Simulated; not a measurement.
# PdSe, PBE0 with spin-orbit coupling: a self-consistent calculation at fixed positions

Program: an electronic-structure code (development build), plane waves with its own PAW datasets. The cell is a known structure type with other elements put in, at an estimated volume. It was generated, and needn't be a real material.

## Input

Lengths are in Å, energies in eV and positions fractional. Keys for the starting density, mixing and convergence are left out.

```yaml
crystal:
  lattice:
    - [0.0, 2.855056, 2.855056]
    - [2.855056, 0.0, 2.855056]
    - [2.855056, 2.855056, 0.0]
  atoms:
    - { symbol: Pd, position: [0.25, 0.25, 0.25] }
    - { symbol: Se, position: [0.0, 0.0, 0.0] }
kpoints:
  mp_grid: { grid: [3, 3, 3], shift: [0, 0, 0] }
magnetization:
  noncollinear: true
  spin_orbit: true
scf:
  occupations: { method: fermi_dirac }
hamiltonian:
  pseudopotentials: { kind: paw_fr }
  xc: pbe0
basis:
  ecutwfc: 420
```

## Result

The hybrid ran on the mesh above. Its free energy and density were then corrected to a 6×6×6 mesh, by adding the change that a PBE run showed between the two meshes.

- Free energy: -12443.3935 eV per cell, -6221.6967 eV per atom (its zero depends on the PAW datasets)
- Valence electrons: 34
- k-points at the start of the run: 4
- Spin: spinor wavefunctions, with every site's spin moment under 0.01 μB

Electrons near each atom are the smooth valence density's integral over a sphere (radii in Å: Pd 1.40, Se 1.40). The spheres may overlap, only waves up to 11 Å⁻¹ are summed, and the values aren't ionic charges.

| Atom | Electrons |
|---|---|
| Pd 1 | 17.36 |
| Se 2 | 15.07 |

Long-wave Fourier components of the smooth valence density, as the integral over the cell of the density times exp(-iG·r), in electrons:

| h k l | d, Å | Re | Im |
|---|---|---|---|
| 0 0 1 | 3.297 | 11.4 | -12.4 |
| 0 1 0 | 3.297 | 11.4 | -12.4 |
| 1 0 0 | 3.297 | 11.4 | -12.4 |
| 1 1 1 | 3.297 | 11.4 | 12.4 |
| 0 1 1 | 2.855 | -0.72 | 0.00 |
| 1 0 1 | 2.855 | -0.72 | 0.00 |
| 1 1 0 | 2.855 | -0.72 | 0.00 |
| 0 1 -1 | 2.019 | 15.4 | 0.00 |
| 1 0 -1 | 2.019 | 15.4 | 0.00 |
| 1 1 2 | 2.019 | 15.4 | 0.00 |
| 1 -1 0 | 2.019 | 15.4 | 0.00 |
| 1 2 1 | 2.019 | 15.4 | 0.00 |
| 2 1 1 | 2.019 | 15.4 | 0.00 |
| 0 1 2 | 1.722 | 6.60 | 5.71 |

A later search on this cell and these settings reached a state 25 meV per atom lower, so the state above isn't the ground state.
